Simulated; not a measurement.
# Eu2Cl2O4H4, a composed functional: a self-consistent calculation at fixed positions

Program: an electronic-structure code (development build), plane waves with its own PAW datasets. The cell is a slab in vacuum. It was generated, and needn't be a real material.

## Input

Lengths are in Å, energies in eV and positions fractional. Keys for the starting density, mixing and convergence are left out.

```yaml
crystal:
  lattice:
    - [3.584924, 0.0, 0.0]
    - [-0.293029, 10.814426, 0.0]
    - [0.0, 0.0, 11.225927]
  atoms:
    - { symbol: Eu, position: [0.251306, 0.71596, 0.291842] }
    - { symbol: Eu, position: [0.758879, 0.843629, 0.017701] }
    - { symbol: Cl, position: [0.743991, 0.353304, 0.058829] }
    - { symbol: Cl, position: [0.279212, 0.209927, 0.248209] }
    - { symbol: O, position: [0.751697, 0.689441, 0.155052] }
    - { symbol: O, position: [0.252388, 0.869578, 0.144977] }
    - { symbol: O, position: [0.734379, 0.063239, 0.074638] }
    - { symbol: O, position: [0.261279, 0.498533, 0.235622] }
    - { symbol: H, position: [0.740896, 0.619944, 0.101262] }
    - { symbol: H, position: [0.253567, 0.945401, 0.204464] }
    - { symbol: H, position: [0.752687, 0.090953, 0.147094] }
    - { symbol: H, position: [0.256163, 0.469813, 0.156236] }
kpoints:
  mp_grid: { grid: [5, 2, 1], shift: [0.5, 0.5, 0.0] }
magnetization:
  spin_polarized: false
scf:
  occupations: { method: fermi_dirac }
  lower_state_search: "off"
hamiltonian:
  pseudopotentials: { kind: paw }
  xc: { exchange: { rpbe: 0.17, b88: 0.83 }, correlation: pbe }
basis:
  ecutwfc: 420
```

## Result

- Free energy: -22076.7828 eV per cell, -1839.7319 eV per atom (its zero depends on the PAW datasets)
- Energy extrapolated to zero smearing: -22075.9092 eV per cell
- Valence electrons: 76
- k-points at the start of the run: 5
- Spin: not polarised

Electrons near each atom are the smooth valence density's integral over a sphere (radii in Å: Eu 1.40, Cl 1.28, O 0.95, H 0.66). The spheres may overlap, only waves up to 11 Å⁻¹ are summed, and the values aren't ionic charges.

| Atom | Electrons |
|---|---|
| Eu 1 | 14.82 |
| Eu 2 | 14.88 |
| Cl 3 | 5.98 |
| Cl 4 | 5.97 |
| O 5 | 5.89 |
| O 6 | 5.82 |
| O 7 | 5.80 |
| O 8 | 5.72 |
| H 9 | 1.05 |
| H 10 | 0.83 |
| H 11 | 1.35 |
| H 12 | 1.11 |

Long-wave Fourier components of the smooth valence density, as its integral over the cell times exp(-iG·r), in electrons:

| h k l | d, Å | Re | Im |
|---|---|---|---|
| 0 0 1 | 11.226 | 33.2 | -47.8 |
| 0 1 0 | 10.814 | 4.41 | 24.1 |
| 0 1 1 | 7.788 | 25.4 | 11.4 |
| 0 1 -1 | 7.788 | -3.75 | 3.92 |
| 0 0 2 | 5.613 | -6.65 | -19.2 |
| 0 2 0 | 5.407 | -17.3 | 6.76 |
| 0 1 2 | 4.982 | 14.0 | -8.26 |
| 0 1 -2 | 4.982 | 13.4 | 3.09 |
| 0 2 1 | 4.872 | -6.50 | 27.6 |
| 0 2 -1 | 4.872 | 4.38 | 2.98 |
| 0 2 2 | 3.894 | 11.6 | 13.1 |
| 0 2 -2 | 3.894 | 0.05 | 22.4 |
| 0 0 3 | 3.742 | 9.09 | 1.06 |
| 0 3 0 | 3.605 | -5.84 | -9.30 |

This state isn't known to be the ground state.
